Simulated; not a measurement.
# InO4H4, revPBE0: a self-consistent calculation at fixed positions

Program: an electronic-structure code (development build), plane waves with its own PAW datasets. The system is an isolated atom, molecule or cluster in a periodic box.

## Input

Lengths are in Å, energies in eV and positions fractional. Keys for the starting density, mixing and convergence are left out.

```yaml
crystal:
  lattice:
    - [11.845942, 0.0, 0.0]
    - [0.0, 11.845942, 0.0]
    - [0.0, 0.0, 11.845942]
  atoms:
    - { symbol: In, position: [0.5, 0.5, 0.5] }
    - { symbol: O, position: [0.597162728, 0.597162728, 0.597162728] }
    - { symbol: H, position: [0.586817846, 0.586817846, 0.677800517] }
    - { symbol: O, position: [0.597162728, 0.402837272, 0.402837272] }
    - { symbol: H, position: [0.64747296, 0.35252704, 0.443509711] }
    - { symbol: O, position: [0.402837272, 0.597162728, 0.402837272] }
    - { symbol: H, position: [0.35252704, 0.64747296, 0.443509711] }
    - { symbol: O, position: [0.402837272, 0.402837272, 0.597162728] }
    - { symbol: H, position: [0.413182154, 0.413182154, 0.677800517] }
kpoints:
  mp_grid: { grid: [1, 1, 1], shift: [0, 0, 0] }
magnetization:
  spin_polarized: false
scf:
  occupations: { method: fermi_dirac }
hamiltonian:
  pseudopotentials: { kind: paw }
  xc: revpbe0
total_charge: 1
basis:
  ecutwfc: 420
```

## Result

- Free energy: -7928.9237 eV per cell, -880.9915 eV per atom (its zero depends on the PAW datasets)
- Valence electrons: 40
- k-points at the start of the run: 1
- Spin: not polarised

Electrons near each atom are the smooth valence density's integral over a sphere (radii in Å: In 1.40, O 0.95, H 0.66). The spheres may overlap, only waves up to 11 Å⁻¹ are summed, and the values aren't ionic charges.

| Atom | Electrons |
|---|---|
| In 1 | 11.90 |
| O 2 | 5.71 |
| H 3 | 1.03 |
| O 4 | 5.71 |
| H 5 | 1.03 |
| O 6 | 5.71 |
| H 7 | 1.03 |
| O 8 | 5.71 |
| H 9 | 1.03 |

Long-wave Fourier components of the smooth valence density, as its integral over the cell times exp(-iG·r), in electrons:

| h k l | d, Å | Re | Im |
|---|---|---|---|
| 0 0 1 | 11.846 | -33.7 | 0.78 |
| 0 1 0 | 11.846 | -33.8 | 0.00 |
| 1 0 0 | 11.846 | -33.8 | 0.00 |
| 0 1 1 | 8.376 | 28.7 | -0.77 |
| 0 1 -1 | 8.376 | 28.7 | 0.77 |
| 1 0 1 | 8.376 | 28.7 | -0.77 |
| 1 0 -1 | 8.376 | 28.7 | 0.77 |
| 1 1 0 | 8.376 | 29.3 | 0.00 |
| 1 -1 0 | 8.376 | 28.3 | 0.00 |
| 1 1 1 | 6.839 | -25.2 | -4.30 |
| 1 1 -1 | 6.839 | -25.2 | 4.30 |
| 1 -1 1 | 6.839 | -24.1 | 5.72 |
| 1 -1 -1 | 6.839 | -24.1 | -5.72 |
| 0 0 2 | 5.923 | 18.6 | -0.41 |

This state isn't known to be the ground state.
